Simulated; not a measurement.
# La2Fe2As2O, r2SCAN: a self-consistent calculation at fixed positions

Program: an electronic-structure code (development build), plane waves with its own PAW datasets. The cell is a crystal's, with a point defect. It was generated, and needn't be a real material.

## Input

Lengths are in Å, energies in eV and positions fractional. Keys for the starting density, mixing and convergence are left out.

```yaml
crystal:
  lattice:
    - [4.157175, 0.094527, -0.111131]
    - [0.094527, 4.078811, -0.036049]
    - [-0.24072, -0.078085, 8.840076]
  atoms:
    - { symbol: La, position: [0.262155, 0.252257, 0.138953] }
    - { symbol: La, position: [0.714991, 0.753567, 0.852402] }
    - { symbol: Fe, position: [0.757744, 0.249425, 0.498231] }
    - { symbol: Fe, position: [0.24642, 0.727704, 0.505105] }
    - { symbol: As, position: [0.259167, 0.259187, 0.655436] }
    - { symbol: As, position: [0.746017, 0.746539, 0.345671] }
    - { symbol: O, position: [0.240593, 0.768591, 0.997748] }
kpoints:
  mp_grid: { grid: [4, 5, 2], shift: [0.5, 0.0, 0.0] }
magnetization:
  spin_polarized: false
scf:
  occupations: { method: fermi_dirac }
  lower_state_search: "off"
hamiltonian:
  pseudopotentials: { kind: paw }
  xc: r2scan
total_charge: -1
basis:
  ecutwfc: 500
```

## Result

- Free energy: -31792.1827 eV per cell, -4541.7404 eV per atom (its zero depends on the PAW datasets)
- Energy extrapolated to zero smearing: -31792.0877 eV per cell
- Valence electrons: 91
- k-points at the start of the run: 20
- Spin: not polarised

Electrons near each atom are the smooth valence density's integral over a sphere (radii in Å: La 1.40, Fe 1.40, As 1.40, O 0.95). The spheres may overlap, only waves up to 11 Å⁻¹ are summed, and the values aren't ionic charges.

| Atom | Electrons |
|---|---|
| La 1 | 8.26 |
| La 2 | 8.24 |
| Fe 3 | 15.72 |
| Fe 4 | 15.74 |
| As 5 | 14.33 |
| As 6 | 14.29 |
| O 7 | 5.74 |

Long-wave Fourier components of the smooth valence density, as its integral over the cell times exp(-iG·r), in electrons:

| h k l | d, Å | Re | Im |
|---|---|---|---|
| 0 0 1 | 8.830 | -29.0 | 0.79 |
| 0 0 2 | 4.415 | 20.5 | -0.52 |
| 1 0 0 | 4.149 | -1.61 | -5.22 |
| 0 1 0 | 4.075 | -2.11 | 4.92 |
| 1 0 -1 | 3.835 | -12.2 | -4.37 |
| 0 1 -1 | 3.723 | -6.86 | 4.94 |
| 1 0 1 | 3.681 | 10.0 | -6.22 |
| 0 1 1 | 3.678 | 12.6 | 4.47 |
| 1 0 -2 | 3.107 | 29.9 | -4.58 |
| 0 1 -2 | 3.018 | 24.9 | 3.44 |
| 1 1 0 | 2.975 | -0.39 | 1.36 |
| 0 1 2 | 2.971 | -26.0 | 4.60 |
| 1 0 2 | 2.946 | -25.0 | -4.92 |
| 0 0 3 | 2.943 | -5.57 | 0.13 |

This state isn't known to be the ground state.
